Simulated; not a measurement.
# IrI4, r2SCAN: a self-consistent calculation at fixed positions

Program: an electronic-structure code (development build), plane waves with its own PAW datasets. The system is an isolated atom, molecule or cluster in a periodic box.

## Input

Lengths are in Å, energies in eV and positions fractional. Keys for the starting density, mixing and convergence are left out.

```yaml
crystal:
  lattice:
    - [14.760379, 0.0, 0.0]
    - [0.0, 14.760379, 0.0]
    - [0.0, 0.0, 14.760379]
  atoms:
    - { symbol: Ir, position: [0.5, 0.5, 0.5] }
    - { symbol: I, position: [0.683281839, 0.5, 0.5] }
    - { symbol: I, position: [0.5, 0.683281839, 0.5] }
    - { symbol: I, position: [0.316718161, 0.5, 0.5] }
    - { symbol: I, position: [0.5, 0.316718161, 0.5] }
kpoints:
  mp_grid: { grid: [1, 1, 1], shift: [0.0, 0.0, 0.0] }
magnetization:
  spin_polarized: false
scf:
  occupations: { method: cold, width: 0.1912 }
  lower_state_search: "off"
hamiltonian:
  pseudopotentials: { kind: paw }
  xc: r2scan
basis:
  ecutwfc: 500
```

## Result

- Free energy: -42057.9270 eV per cell, -8411.5854 eV per atom (its zero depends on the PAW datasets)
- Energy extrapolated to zero smearing: -42057.8829 eV per cell
- Valence electrons: 85
- k-points at the start of the run: 1
- Spin: not polarised

Electrons near each atom are the smooth valence density's integral over a sphere (radii in Å: Ir 1.40, I 1.40). The spheres may overlap, only waves up to 11 Å⁻¹ are summed, and the values aren't ionic charges.

| Atom | Electrons |
|---|---|
| Ir 1 | 15.56 |
| I 2 | 14.99 |
| I 3 | 14.99 |
| I 4 | 14.99 |
| I 5 | 14.99 |

Long-wave Fourier components of the smooth valence density, as its integral over the cell times exp(-iG·r), in electrons:

| h k l | d, Å | Re | Im |
|---|---|---|---|
| 0 0 1 | 14.760 | -82.8 | 0.00 |
| 0 1 0 | 14.760 | -63.2 | 0.00 |
| 1 0 0 | 14.760 | -63.2 | 0.00 |
| 0 1 1 | 10.437 | 61.6 | 0.00 |
| 0 1 -1 | 10.437 | 61.6 | 0.00 |
| 1 0 1 | 10.437 | 61.6 | 0.00 |
| 1 0 -1 | 10.437 | 61.6 | 0.00 |
| 1 1 0 | 10.437 | 42.5 | 0.00 |
| 1 -1 0 | 10.437 | 42.5 | 0.00 |
| 1 1 1 | 8.522 | -41.4 | 0.00 |
| 1 1 -1 | 8.522 | -41.4 | 0.00 |
| 1 -1 1 | 8.522 | -41.4 | 0.00 |
| 1 -1 -1 | 8.522 | -41.4 | 0.00 |
| 0 0 2 | 7.380 | 76.8 | 0.00 |

This state isn't known to be the ground state.
